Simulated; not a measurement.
# K4Cd2Se4O12, r2SCAN: a self-consistent calculation at fixed positions

Program: an electronic-structure code (development build), plane waves with its own PAW datasets. The cell is strained, with displaced atoms. It was generated, and needn't be a real material.

## Input

Lengths are in Å, energies in eV and positions fractional. Keys for the starting density, mixing and convergence are left out.

```yaml
crystal:
  lattice:
    - [8.535921, 4.997837, 0.095409]
    - [-2.796745, 4.913725, -0.196545]
    - [0.137548, -3.447995, 6.348496]
  atoms:
    - { symbol: K, position: [0.393242, 0.21018, 0.401251] }
    - { symbol: K, position: [0.90929, 0.702115, 0.422569] }
    - { symbol: K, position: [0.105048, 0.286253, 0.595356] }
    - { symbol: K, position: [0.594027, 0.771375, 0.579934] }
    - { symbol: Cd, position: [0.008137, 0.021778, 0.999536] }
    - { symbol: Cd, position: [0.507521, 0.516486, 0.007782] }
    - { symbol: Se, position: [0.314739, 0.947405, 0.890177] }
    - { symbol: Se, position: [0.805886, 0.461421, 0.879622] }
    - { symbol: Se, position: [0.180142, 0.543865, 0.11056] }
    - { symbol: Se, position: [0.6846, 0.07327, 0.133748] }
    - { symbol: O, position: [0.359607, 0.658963, 0.759808] }
    - { symbol: O, position: [0.873146, 0.124473, 0.762214] }
    - { symbol: O, position: [0.39147, 0.128556, 0.761298] }
    - { symbol: O, position: [0.874841, 0.607129, 0.753544] }
    - { symbol: O, position: [0.15222, 0.89977, 0.773409] }
    - { symbol: O, position: [0.628575, 0.372408, 0.747519] }
    - { symbol: O, position: [0.124036, 0.861147, 0.237405] }
    - { symbol: O, position: [0.637434, 0.36534, 0.254885] }
    - { symbol: O, position: [0.367151, 0.605676, 0.21911] }
    - { symbol: O, position: [0.870594, 0.110764, 0.239249] }
    - { symbol: O, position: [0.134801, 0.375924, 0.265695] }
    - { symbol: O, position: [0.633558, 0.895249, 0.229025] }
kpoints:
  mp_grid: { grid: [2, 4, 3], shift: [0.5, 0.5, 0.0] }
magnetization:
  spin_polarized: false
scf:
  occupations: { method: fermi_dirac }
  lower_state_search: "off"
hamiltonian:
  pseudopotentials: { kind: paw }
  xc: r2scan
basis:
  ecutwfc: 500
```

## Result

- Free energy: -51438.7302 eV per cell, -2338.1241 eV per atom (its zero depends on the PAW datasets)
- Energy extrapolated to zero smearing: -51438.7302 eV per cell
- Valence electrons: 212
- k-points at the start of the run: 12
- Spin: not polarised

Electrons near each atom are the smooth valence density's integral over a sphere (radii in Å: K 1.40, Cd 1.40, Se 1.40, O 0.95). The spheres may overlap, only waves up to 11 Å⁻¹ are summed, and the values aren't ionic charges.

| Atom | Electrons |
|---|---|
| K 1 | 7.85 |
| K 2 | 7.84 |
| K 3 | 7.85 |
| K 4 | 7.84 |
| Cd 5 | 18.75 |
| Cd 6 | 18.75 |
| Se 7 | 17.18 |
| Se 8 | 16.13 |
| Se 9 | 15.87 |
| Se 10 | 17.40 |
| O 11 | 5.90 |
| O 12 | 5.63 |
| O 13 | 5.62 |
| O 14 | 5.73 |
| O 15 | 5.89 |
| O 16 | 5.69 |
| O 17 | 5.69 |
| O 18 | 5.90 |
| O 19 | 5.67 |
| O 20 | 5.68 |
| O 21 | 5.62 |
| O 22 | 5.92 |

Long-wave Fourier components of the smooth valence density, as its integral over the cell times exp(-iG·r), in electrons:

| h k l | d, Å | Re | Im |
|---|---|---|---|
| 1 0 0 | 9.610 | -0.55 | -0.90 |
| 0 0 1 | 6.254 | 55.5 | -1.56 |
| 1 0 -1 | 5.921 | -1.74 | -2.65 |
| 0 1 -1 | 5.284 | 4.14 | 0.80 |
| 0 1 0 | 5.015 | -0.84 | -2.90 |
| 1 1 -1 | 4.828 | -0.57 | -4.25 |
| 2 0 0 | 4.805 | 0.46 | -4.67 |
| 1 0 1 | 4.753 | 0.38 | -1.49 |
| 1 -1 0 | 4.639 | 5.24 | -0.44 |
| 1 -1 1 | 4.454 | 33.3 | 1.07 |
| 2 0 -1 | 4.338 | 31.9 | -1.59 |
| 1 1 0 | 4.275 | 29.2 | -5.27 |
| 2 1 -1 | 3.737 | -2.72 | -2.77 |
| 2 -1 0 | 3.655 | 4.52 | 0.97 |

This state isn't known to be the ground state.
